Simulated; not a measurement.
# CrS2Cu, PBE: a self-consistent calculation at fixed positions

Program: an electronic-structure code (development build), plane waves with its own PAW datasets. The cell is a known structure type with other elements put in, at an estimated volume. It was generated, and needn't be a real material.

## Input

Lengths are in Å, energies in eV and positions fractional. Keys for the starting density, mixing and convergence are left out.

```yaml
crystal:
  lattice:
    - [3.33730022, 0.0, 0.0]
    - [-1.66865011, 2.89019125, 0.0]
    - [-1.66865011, 0.96339676, 6.53267841]
  atoms:
    - { symbol: Cr, position: [0.0, 0.0, 0.0], spin: 3, spin_axis: [1.0, 0.0, 0.0] }
    - { symbol: S, position: [0.73, 0.27, 0.19] }
    - { symbol: S, position: [0.274, 0.726, 0.822] }
    - { symbol: Cu, position: [0.155, 0.845, 0.465], spin: 1, spin_axis: [1.0, 0.0, 0.0] }
kpoints:
  mp_grid: { grid: [6, 6, 3], shift: [0.0, 0.0, 0.0] }
magnetization:
  noncollinear: true
  spin_orbit: false
  spin_spiral: { q: [-0.301, -0.278, 0.395] }
scf:
  occupations: { method: cold, width: 0.2339 }
hamiltonian:
  pseudopotentials: { kind: paw }
  xc: pbe
basis:
  ecutwfc: 420
```

## Result

- Free energy: -11808.3638 eV per cell, -2952.0909 eV per atom (its zero depends on the PAW datasets)
- Energy extrapolated to zero smearing: -11808.3638 eV per cell
- Valence electrons: 45
- k-points at the start of the run: 56
- Spin: spinor wavefunctions

Electrons near each atom are the smooth valence density's integral over a sphere (radii in Å: Cr 1.40, S 1.32, Cu 1.40). The spheres may overlap, only waves up to 11 Å⁻¹ are summed, and the values aren't ionic charges. The spin moments are the program's own, under a smooth weight round each atom that overlaps its neighbours', so an atom can show some of a neighbour's spin and they needn't add up to the total. Each is in the spiral's frame at its atom.

| Atom | Electrons | Spin moment (x, y, z), μB |
|---|---|---|
| Cr 1 | 14.06 | 2.22, 0.01, 0.00 |
| S 2 | 5.61 | 0.01, -0.01, 0.00 |
| S 3 | 5.64 | 0.01, 0.01, 0.00 |
| Cu 4 | 18.25 | 0.00, -0.01, 0.00 |

Long-wave Fourier components of the smooth valence density, as its integral over the cell times exp(-iG·r), in electrons:

| h k l | d, Å | Re | Im |
|---|---|---|---|
| 0 0 1 | 6.533 | -0.64 | -4.00 |
| 0 0 2 | 3.266 | 19.5 | 6.70 |
| 0 1 0 | 2.859 | 16.4 | 11.8 |
| 1 0 0 | 2.859 | 16.4 | -11.8 |
| 1 -1 -1 | 2.859 | 16.4 | 11.8 |
| 0 1 1 | 2.772 | -0.64 | -12.9 |
| 1 0 -1 | 2.772 | -0.64 | 12.9 |
| 1 -1 0 | 2.772 | -0.65 | -12.9 |
| 0 1 -1 | 2.489 | 1.53 | -8.92 |
| 1 0 1 | 2.489 | 1.53 | 8.92 |
| 1 -1 -2 | 2.489 | 1.53 | -8.92 |
| 0 1 2 | 2.326 | 7.81 | 12.7 |
| 1 0 -2 | 2.326 | 7.81 | -12.7 |
| 1 -1 1 | 2.326 | 7.80 | 12.7 |

This state isn't known to be the ground state.
